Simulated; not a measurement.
# Hg8I4O4, a composed functional: a self-consistent calculation at fixed positions

Program: an electronic-structure code (development build), plane waves with its own PAW datasets. The cell is a known structure type with other elements put in, at an estimated volume, with no exact symmetry. It was generated, and needn't be a real material.

## Input

Lengths are in Å, energies in eV and positions fractional. Keys for the starting density, mixing and convergence are left out.

```yaml
crystal:
  lattice:
    - [0.02006036, 6.83055866, 0.03374154]
    - [8.7798497, -3.38998758, -0.10829615]
    - [1.4149722, -0.02785008, -6.55750133]
  atoms:
    - { symbol: Hg, position: [0.768363, 0.817538, 0.788374] }
    - { symbol: Hg, position: [0.871094, 0.158691, 0.747311] }
    - { symbol: Hg, position: [0.245068, 0.159413, 0.218201] }
    - { symbol: Hg, position: [0.085394, 0.889737, 0.261328] }
    - { symbol: Hg, position: [0.313437, 0.488376, 0.784526] }
    - { symbol: Hg, position: [0.833124, 0.480754, 0.749163] }
    - { symbol: Hg, position: [0.625416, 0.508902, 0.165607] }
    - { symbol: Hg, position: [0.102848, 0.466848, 0.305376] }
    - { symbol: I, position: [0.503166, 0.244934, 0.634196] }
    - { symbol: I, position: [0.213065, 0.781855, 0.880143] }
    - { symbol: I, position: [0.56395, 0.768901, 0.353245] }
    - { symbol: I, position: [0.788945, 0.232964, 0.187897] }
    - { symbol: O, position: [0.678156, 0.595446, 0.824209] }
    - { symbol: O, position: [0.071461, 0.408894, 0.670961] }
    - { symbol: O, position: [0.323564, 0.378876, 0.159472] }
    - { symbol: O, position: [0.914511, 0.598876, 0.389056] }
kpoints:
  mp_grid: { grid: [3, 2, 3], shift: [0.0, 0.0, 0.0] }
magnetization:
  spin_polarized: false
scf:
  occupations: { method: fermi_dirac }
  lower_state_search: "off"
hamiltonian:
  pseudopotentials: { kind: paw }
  xc:
    exchange: { pbe: { weight: 1.0, kappa: 0.834, mu: 0.1637 } }
    correlation: { pbe: { weight: 1.0, beta: 0.0708 } }
basis:
  ecutwfc: 420
```

## Result

- Free energy: -141829.5393 eV per cell, -8864.3462 eV per atom (its zero depends on the PAW datasets)
- Energy extrapolated to zero smearing: -141829.5332 eV per cell
- Valence electrons: 252
- k-points at the start of the run: 10
- Spin: not polarised

Electrons near each atom are the smooth valence density's integral over a sphere (radii in Å: Hg 1.40, I 1.40, O 0.95). The spheres may overlap, only waves up to 11 Å⁻¹ are summed, and the values aren't ionic charges.

| Atom | Electrons |
|---|---|
| Hg 1 | 18.70 |
| Hg 2 | 18.52 |
| Hg 3 | 19.01 |
| Hg 4 | 18.64 |
| Hg 5 | 18.94 |
| Hg 6 | 18.94 |
| Hg 7 | 18.66 |
| Hg 8 | 18.54 |
| I 9 | 15.11 |
| I 10 | 15.05 |
| I 11 | 15.04 |
| I 12 | 15.11 |
| O 13 | 5.78 |
| O 14 | 5.80 |
| O 15 | 5.73 |
| O 16 | 5.44 |

Long-wave Fourier components of the smooth valence density, as the integral over the cell of the density times exp(-iG·r), in electrons:

| h k l | d, Å | Re | Im |
|---|---|---|---|
| 0 1 0 | 8.573 | -43.1 | -9.61 |
| 0 0 1 | 6.542 | 9.01 | 0.19 |
| 1 0 0 | 6.362 | 17.1 | 11.2 |
| 1 -1 0 | 6.328 | 13.7 | -3.00 |
| 0 1 1 | 5.864 | -6.50 | -5.74 |
| 1 -1 -1 | 4.770 | 27.4 | 6.26 |
| 1 0 1 | 4.737 | -30.1 | -4.24 |
| 0 1 -1 | 4.721 | 3.77 | 16.2 |
| 1 0 -1 | 4.404 | 28.6 | -0.89 |
| 1 1 0 | 4.400 | 6.29 | -6.01 |
| 1 -2 0 | 4.366 | 3.75 | -22.8 |
| 1 -1 1 | 4.355 | -7.86 | -17.4 |
| 0 2 0 | 4.286 | -3.74 | 13.8 |
| 0 2 1 | 4.015 | 4.69 | -3.08 |

This state isn't known to be the ground state.
